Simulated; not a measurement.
# O6Rb2Fe4B2, r2SCAN: a self-consistent calculation at fixed positions

Program: an electronic-structure code (development build), plane waves with its own PAW datasets. The cell is a known structure type with other elements put in, at an estimated volume. It was generated, and needn't be a real material.

## Input

Lengths are in Å, energies in eV and positions fractional. Keys for the starting density, mixing and convergence are left out.

```yaml
crystal:
  lattice:
    - [5.789867, 0.0, 0.0]
    - [0.0, 5.362212, 0.0]
    - [0.0, 0.0, 5.238541]
  atoms:
    - { symbol: O, position: [0.25, 0.9589, 0.6551] }
    - { symbol: O, position: [0.25, 0.5411, 0.6551] }
    - { symbol: O, position: [0.75, 0.0411, 0.3449] }
    - { symbol: O, position: [0.75, 0.4589, 0.3449] }
    - { symbol: Rb, position: [0.75, 0.75, 0.887] }
    - { symbol: Rb, position: [0.25, 0.25, 0.113] }
    - { symbol: O, position: [0.25, 0.75, 0.034] }
    - { symbol: O, position: [0.75, 0.25, 0.966] }
    - { symbol: Fe, position: [0.4818, 0.75, 0.3632] }
    - { symbol: Fe, position: [0.0182, 0.75, 0.3632] }
    - { symbol: Fe, position: [0.9818, 0.25, 0.6368] }
    - { symbol: Fe, position: [0.5182, 0.25, 0.6368] }
    - { symbol: B, position: [0.25, 0.75, 0.787] }
    - { symbol: B, position: [0.75, 0.25, 0.213] }
kpoints:
  mp_grid: { grid: [3, 4, 4], shift: [0.0, 0.0, 0.5] }
magnetization:
  spin_polarized: false
scf:
  occupations: { method: gaussian, width: 0.0178 }
  lower_state_search: "off"
hamiltonian:
  pseudopotentials: { kind: paw }
  xc: r2scan
basis:
  ecutwfc: 500
```

## Result

- Free energy: -28212.9982 eV per cell, -2015.2142 eV per atom (its zero depends on the PAW datasets)
- Energy extrapolated to zero smearing: -28212.9975 eV per cell
- Valence electrons: 124
- k-points at the start of the run: 12
- Spin: not polarised

Electrons near each atom are the smooth valence density's integral over a sphere (radii in Å: O 0.95, Rb 1.40, Fe 1.40, B 1.15). The spheres may overlap, only waves up to 11 Å⁻¹ are summed, and the values aren't ionic charges.

| Atom | Electrons |
|---|---|
| O 1 | 5.93 |
| O 2 | 5.93 |
| O 3 | 5.93 |
| O 4 | 5.93 |
| Rb 5 | 7.62 |
| Rb 6 | 7.62 |
| O 7 | 5.98 |
| O 8 | 5.98 |
| Fe 9 | 15.42 |
| Fe 10 | 15.42 |
| Fe 11 | 15.42 |
| Fe 12 | 15.42 |
| B 13 | 6.36 |
| B 14 | 6.36 |

Long-wave Fourier components of the smooth valence density, as its integral over the cell times exp(-iG·r), in electrons:

| h k l | d, Å | Re | Im |
|---|---|---|---|
| 0 0 1 | 5.239 | -27.1 | 0.00 |
| 1 1 0 | 3.934 | 13.8 | 0.00 |
| 1 -1 0 | 3.934 | -13.8 | 0.00 |
| 1 0 1 | 3.885 | 6.26 | 0.00 |
| 1 0 -1 | 3.885 | -6.26 | 0.00 |
| 0 1 1 | 3.747 | 26.5 | 0.00 |
| 0 1 -1 | 3.747 | -26.5 | 0.00 |
| 1 1 1 | 3.146 | -3.12 | 0.00 |
| 1 1 -1 | 3.146 | -3.12 | 0.00 |
| 1 -1 1 | 3.146 | 3.12 | 0.00 |
| 1 -1 -1 | 3.146 | 3.12 | 0.00 |
| 2 0 0 | 2.895 | 7.30 | 0.00 |
| 0 2 0 | 2.681 | -45.9 | 0.00 |
| 0 0 2 | 2.619 | -5.42 | 0.00 |

This state isn't known to be the ground state.
